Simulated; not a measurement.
# AlPO4, PBE: a self-consistent calculation at fixed positions

Program: an electronic-structure code (development build), plane waves with its own PAW datasets. The cell is strained, with displaced atoms. It was generated, and needn't be a real material.

## Input

Lengths are in Å, energies in eV and positions fractional. Keys for the starting density, mixing and convergence are left out.

```yaml
crystal:
  lattice:
    - [4.044057, 0.097358, -0.029636]
    - [0.063569, 2.503348, -0.040135]
    - [0.161787, -0.059929, 4.152079]
  atoms:
    - { symbol: Al, position: [0.958594, 0.91706, 0.990343], spin: 0.1667 }
    - { symbol: P, position: [0.500265, 0.505796, 0.462367], spin: 0.1667 }
    - { symbol: O, position: [0.673288, 0.006538, 0.309792], spin: 0.1667 }
    - { symbol: O, position: [0.327072, 0.063801, 0.662254], spin: 0.1667 }
    - { symbol: O, position: [0.76349, 0.483141, 0.791629], spin: 0.1667 }
    - { symbol: O, position: [0.217365, 0.51742, 0.131769], spin: 0.1667 }
kpoints:
  mp_grid: { grid: [5, 7, 4], shift: [0.0, 0.5, 0.0] }
magnetization:
  spin_polarized: true
scf:
  occupations: { method: fermi_dirac, width: 0.031 }
hamiltonian:
  pseudopotentials: { kind: paw }
  xc: pbe
basis:
  ecutwfc: 420
total_charge: 1.0
```

## Result

- Free energy: -3573.1242 eV per cell, -595.5207 eV per atom (its zero depends on the PAW datasets)
- Energy extrapolated to zero smearing: -3573.1204 eV per cell
- Valence electrons: 31
- k-points at the start of the run: 71
- Spin: collinear
- Total spin moment of the cell: about 0.5 μB

Electrons near each atom are the smooth valence density's integral over a sphere (radii in Å: Al 1.40, P 1.39, O 0.95). The spheres may overlap, only waves up to 11 Å⁻¹ are summed, and the values aren't ionic charges. The spin moments are the program's own, from other spheres that don't overlap.

| Atom | Electrons | Spin moment, μB |
|---|---|---|
| Al 1 | 6.31 | 0.00 |
| P 2 | 9.76 | 0.00 |
| O 3 | 6.24 | 0.02 |
| O 4 | 5.95 | 0.10 |
| O 5 | 5.93 | 0.11 |
| O 6 | 5.87 | 0.13 |

Long-wave Fourier components of the smooth valence density, as its integral over the cell times exp(-iG·r), in electrons:

| h k l | d, Å | Re | Im |
|---|---|---|---|
| 0 0 1 | 4.152 | -1.01 | 0.25 |
| 1 0 0 | 4.038 | -4.61 | 0.40 |
| 1 0 1 | 2.943 | 3.76 | -0.85 |
| 1 0 -1 | 2.848 | 4.77 | -1.26 |
| 0 1 0 | 2.500 | -0.94 | -1.51 |
| 1 1 0 | 2.175 | -3.85 | 1.00 |
| 0 1 -1 | 2.172 | -7.15 | 2.22 |
| 0 1 1 | 2.113 | -3.87 | -0.29 |
| 1 -1 0 | 2.079 | -3.17 | -0.48 |
| 0 0 2 | 2.076 | -6.40 | -2.06 |
| 2 0 0 | 2.019 | -9.07 | -0.76 |
| 1 1 -1 | 1.934 | -7.93 | 1.70 |
| 1 1 1 | 1.920 | 10.2 | 0.56 |
| 1 -1 1 | 1.892 | 8.97 | 2.91 |

This state isn't known to be the ground state.
